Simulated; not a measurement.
# I2Na2O8, PBE with spin-orbit coupling: a self-consistent calculation at fixed positions

Program: an electronic-structure code (development build), plane waves with its own PAW datasets. The cell is strained, with displaced atoms. It was generated, and needn't be a real material.

## Input

Lengths are in Å, energies in eV and positions fractional. Keys for the starting density, mixing and convergence are left out.

```yaml
crystal:
  lattice:
    - [0.001205, 5.151788, -0.183923]
    - [5.40385, 0.001205, 0.048638]
    - [2.648089, 2.782354, -5.850565]
  atoms:
    - { symbol: I, position: [0.990366, 0.995795, 0.999573] }
    - { symbol: I, position: [0.744619, 0.245008, 0.495628] }
    - { symbol: Na, position: [0.505946, 0.514971, 0.998072] }
    - { symbol: Na, position: [0.246343, 0.749845, 0.502404] }
    - { symbol: O, position: [0.234294, 0.846296, 0.840083] }
    - { symbol: O, position: [0.589576, 0.177653, 0.340191] }
    - { symbol: O, position: [0.931244, 0.311169, 0.838709] }
    - { symbol: O, position: [0.062083, 0.485784, 0.340629] }
    - { symbol: O, position: [0.525232, 0.40975, 0.655579] }
    - { symbol: O, position: [0.15307, 0.069596, 0.161382] }
    - { symbol: O, position: [0.82269, 0.932686, 0.661544] }
    - { symbol: O, position: [0.677101, 0.767635, 0.164043] }
kpoints:
  mp_grid: { grid: [4, 4, 3], shift: [0.5, 0.0, 0.5] }
magnetization:
  noncollinear: true
  spin_orbit: true
scf:
  occupations: { method: cold, width: 0.1604 }
hamiltonian:
  pseudopotentials: { kind: paw_fr }
  xc: pbe
total_charge: -2
basis:
  ecutwfc: 420
```

## Result

- Free energy: -22513.8336 eV per cell, -1876.1528 eV per atom (its zero depends on the PAW datasets)
- Energy extrapolated to zero smearing: -22513.8353 eV per cell
- Valence electrons: 102
- k-points at the start of the run: 24
- Spin: spinor wavefunctions, with every site's spin moment under 0.01 μB

Electrons near each atom are the smooth valence density's integral over a sphere (radii in Å: I 1.40, Na 1.40, O 0.95). The spheres may overlap, only waves up to 11 Å⁻¹ are summed, and the values aren't ionic charges.

| Atom | Electrons |
|---|---|
| I 1 | 17.47 |
| I 2 | 17.39 |
| Na 3 | 8.35 |
| Na 4 | 8.36 |
| O 5 | 5.89 |
| O 6 | 5.88 |
| O 7 | 5.83 |
| O 8 | 5.88 |
| O 9 | 5.88 |
| O 10 | 5.78 |
| O 11 | 5.80 |
| O 12 | 5.95 |

Long-wave Fourier components of the smooth valence density, as its integral over the cell times exp(-iG·r), in electrons:

| h k l | d, Å | Re | Im |
|---|---|---|---|
| 0 0 1 | 5.771 | -0.33 | -0.23 |
| 0 1 0 | 4.929 | 9.94 | -8.03 |
| 0 1 1 | 4.859 | 8.86 | 10.2 |
| 1 0 1 | 4.827 | 9.78 | -8.17 |
| 1 0 0 | 4.577 | 8.58 | 10.1 |
| 1 1 1 | 3.728 | 0.27 | -0.92 |
| 1 -1 0 | 3.722 | -0.01 | 0.55 |
| 1 -1 1 | 3.224 | 35.1 | 1.78 |
| 1 0 2 | 3.192 | 7.47 | 9.08 |
| 1 1 2 | 3.188 | 35.1 | 1.23 |
| 0 1 -1 | 3.162 | 8.60 | 9.11 |
| 0 1 2 | 3.107 | 8.92 | -7.45 |
| 1 1 0 | 3.077 | 34.5 | 0.27 |
| 1 -1 -1 | 3.040 | 34.3 | 0.95 |

A later search on this cell and these settings reached a state 1.5 meV per atom lower, so the state above isn't the ground state.
